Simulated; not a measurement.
# Ge4Ni4Ce4, r2SCAN: a self-consistent calculation at fixed positions

Program: an electronic-structure code (development build), plane waves with its own PAW datasets. The cell is a slab in vacuum. It was generated, and needn't be a real material.

## Input

Lengths are in Å, energies in eV and positions fractional. Keys for the starting density, mixing and convergence are left out.

```yaml
crystal:
  lattice:
    - [7.412851, 0.0, 0.0]
    - [-0.055007, 7.368258, 0.0]
    - [0.0, 0.0, 19.65642886]
  atoms:
    - { symbol: Ge, position: [0.549803, 0.80516, 0.44526496] }
    - { symbol: Ge, position: [0.078832, 0.705574, 0.55268689] }
    - { symbol: Ge, position: [0.908852, 0.289354, 0.44766474] }
    - { symbol: Ge, position: [0.397114, 0.173296, 0.54675546] }
    - { symbol: Ni, position: [0.584175, 0.242636, 0.43456819] }
    - { symbol: Ni, position: [0.075588, 0.28182, 0.56155794] }
    - { symbol: Ni, position: [0.954289, 0.674942, 0.43533903] }
    - { symbol: Ni, position: [0.440113, 0.777329, 0.5675715] }
    - { symbol: Ce, position: [0.179602, 0.987119, 0.4324285] }
    - { symbol: Ce, position: [0.713819, 0.478449, 0.5558866] }
    - { symbol: Ce, position: [0.288587, 0.513093, 0.43788254] }
    - { symbol: Ce, position: [0.797464, 0.009088, 0.55562223] }
kpoints:
  mp_grid: { grid: [3, 3, 1], shift: [0.0, 0.0, 0.0] }
magnetization:
  spin_polarized: false
scf:
  occupations: { method: fermi_dirac }
  lower_state_search: standard
hamiltonian:
  pseudopotentials: { kind: paw }
  xc: r2scan
efield:
  axis: 3
  dipole_correction: true
  amplitude: -0.063
basis:
  ecutwfc: 500
```

## Result

- Free energy: -66947.1468 eV per cell, -5578.9289 eV per atom (its zero depends on the PAW datasets)
- Energy extrapolated to zero smearing: -66946.6820 eV per cell
- Valence electrons: 176
- k-points at the start of the run: 5
- Spin: not polarised

Electrons near each atom are the smooth valence density's integral over a sphere (radii in Å: Ge 1.40, Ni 1.38, Ce 1.40). The spheres may overlap, only waves up to 11 Å⁻¹ are summed, and the values aren't ionic charges.

| Atom | Electrons |
|---|---|
| Ge 1 | 12.82 |
| Ge 2 | 12.85 |
| Ge 3 | 13.00 |
| Ge 4 | 12.81 |
| Ni 5 | 17.33 |
| Ni 6 | 17.38 |
| Ni 7 | 17.38 |
| Ni 8 | 17.26 |
| Ce 9 | 9.30 |
| Ce 10 | 9.28 |
| Ce 11 | 9.30 |
| Ce 12 | 9.28 |

Long-wave Fourier components of the smooth valence density, as its integral over the cell times exp(-iG·r), in electrons:

| h k l | d, Å | Re | Im |
|---|---|---|---|
| 0 0 1 | 19.656 | -162 | -1.93 |
| 0 0 2 | 9.828 | 122 | 2.97 |
| 1 0 0 | 7.413 | 3.13 | -3.03 |
| 0 1 0 | 7.368 | -3.73 | -1.43 |
| 1 0 1 | 6.936 | 2.52 | 1.98 |
| 1 0 -1 | 6.936 | -8.49 | 3.21 |
| 0 1 1 | 6.899 | 2.60 | 4.25 |
| 0 1 -1 | 6.899 | 4.25 | -0.78 |
| 0 0 3 | 6.552 | -68.3 | -2.64 |
| 1 0 2 | 5.918 | -8.31 | -0.56 |
| 1 0 -2 | 5.918 | 13.5 | -2.41 |
| 0 1 2 | 5.895 | -1.19 | -7.17 |
| 0 1 -2 | 5.895 | -3.88 | 2.11 |
| 1 -1 0 | 5.245 | -25.0 | -0.06 |

This state isn't known to be the ground state.
